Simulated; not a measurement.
# VC, a composed functional: a self-consistent calculation at fixed positions

Program: an electronic-structure code (development build), plane waves with its own PAW datasets. The cell matches entry 9008764 of the Crystallography Open Database, at 1.090 times its volume per atom.

## Input

Lengths are in Å, energies in eV and positions fractional. Keys for the starting density, mixing and convergence are left out.

```yaml
crystal:
  lattice:
    - [0.0, 2.151979, 2.151979]
    - [2.151979, 0.0, 2.151979]
    - [2.151979, 2.151979, 0.0]
  atoms:
    - { symbol: V, position: [0.0, 0.0, 0.0], spin: 2.0 }
    - { symbol: C, position: [0.5, 0.5, 0.5] }
kpoints:
  mp_grid: { grid: [7, 7, 7], shift: [0, 0, 0] }
magnetization:
  spin_polarized: true
scf:
  occupations: { method: fermi_dirac, width: 0.0262 }
hamiltonian:
  pseudopotentials: { kind: paw }
  xc: { preset: r2scan0, exx: 0.277 }
basis:
  ecutwfc: 500
```

## Result

- Free energy: -3167.0022 eV per cell, -1583.5011 eV per atom (its zero depends on the PAW datasets)
- Energy extrapolated to zero smearing: -3167.0021 eV per cell
- Valence electrons: 17
- k-points at the start of the run: 20
- Spin: collinear
- Total spin moment of the cell: about 1.0 μB

Electrons near each atom are the smooth valence density's integral over a sphere (radii in Å: V 1.40, C 1.06). The spheres may overlap, only waves up to 11 Å⁻¹ are summed, and the values aren't ionic charges. The spin moments are the program's own, from other spheres that don't overlap.

| Atom | Electrons | Spin moment, μB |
|---|---|---|
| V 1 | 12.61 | 1.06 |
| C 2 | 3.91 | -0.23 |

Long-wave Fourier components of the smooth valence density, as its integral over the cell times exp(-iG·r), in electrons:

| h k l | d, Å | Re | Im |
|---|---|---|---|
| 0 0 1 | 2.485 | 5.20 | 0.00 |
| 0 1 0 | 2.485 | 5.20 | 0.00 |
| 1 0 0 | 2.485 | 5.20 | 0.00 |
| 1 1 1 | 2.485 | 5.20 | 0.00 |
| 0 1 1 | 2.152 | 7.50 | 0.00 |
| 1 0 1 | 2.152 | 7.50 | 0.00 |
| 1 1 0 | 2.152 | 7.63 | 0.00 |
| 0 1 -1 | 1.522 | 4.25 | 0.00 |
| 1 0 -1 | 1.522 | 4.25 | 0.00 |
| 1 1 2 | 1.522 | 4.23 | 0.00 |
| 1 2 1 | 1.522 | 4.25 | 0.00 |
| 1 -1 0 | 1.522 | 4.23 | 0.00 |
| 2 1 1 | 1.522 | 4.25 | 0.00 |
| 0 1 2 | 1.298 | 2.54 | 0.00 |

This state isn't known to be the ground state.
